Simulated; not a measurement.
# Ba, a composed functional: a self-consistent calculation at fixed positions

Program: an electronic-structure code (development build), plane waves with its own PAW datasets. The system is an isolated atom, molecule or cluster in a periodic box.

## Input

Lengths are in Å, energies in eV and positions fractional. Keys for the starting density, mixing and convergence are left out.

```yaml
crystal:
  lattice:
    - [10.170384, 0.0, 0.0]
    - [0.0, 9.925613, 0.0]
    - [0.0, 0.0, 10.480599]
  atoms:
    - { symbol: Ba, position: [0.33735, 0.663601, 0.557294] }
kpoints:
  mp_grid: { grid: [1, 1, 1], shift: [0.0, 0.0, 0.0] }
magnetization:
  spin_polarized: false
scf:
  occupations: { method: gaussian, width: 0.0184 }
  lower_state_search: "off"
hamiltonian:
  pseudopotentials: { kind: paw }
  xc: { exchange: { pbe: 0.45, b88: 0.55 }, correlation: pbe }
basis:
  ecutwfc: 420
```

## Result

- Free energy: -5960.8667 eV per cell, -5960.8667 eV per atom (its zero depends on the PAW datasets)
- Energy extrapolated to zero smearing: -5960.8667 eV per cell
- Valence electrons: 10
- k-points at the start of the run: 1
- Spin: not polarised

Electrons near each atom are the smooth valence density's integral over a sphere (radii in Å: Ba 1.40). The spheres may overlap, only waves up to 11 Å⁻¹ are summed, and the values aren't ionic charges.

| Atom | Electrons |
|---|---|
| Ba 1 | 7.19 |

Long-wave Fourier components of the smooth valence density, as its integral over the cell times exp(-iG·r), in electrons:

| h k l | d, Å | Re | Im |
|---|---|---|---|
| 0 0 1 | 10.481 | -8.20 | 3.09 |
| 1 0 0 | 10.170 | -4.53 | -7.41 |
| 0 1 0 | 9.926 | -4.46 | 7.38 |
| 1 0 1 | 7.299 | 6.11 | 4.76 |
| 1 0 -1 | 7.299 | 1.45 | 7.60 |
| 0 1 1 | 7.207 | 1.40 | -7.57 |
| 0 1 -1 | 7.207 | 6.04 | -4.77 |
| 1 1 0 | 7.103 | 7.64 | -0.05 |
| 1 -1 0 | 7.103 | -3.52 | 6.78 |
| 1 1 1 | 5.880 | -6.44 | 2.47 |
| 1 1 -1 | 5.880 | -6.47 | -2.39 |
| 1 -1 1 | 5.880 | 0.82 | -6.85 |
| 1 -1 -1 | 5.880 | 5.13 | -4.61 |
| 0 0 2 | 5.240 | 4.82 | -4.23 |

This state isn't known to be the ground state.
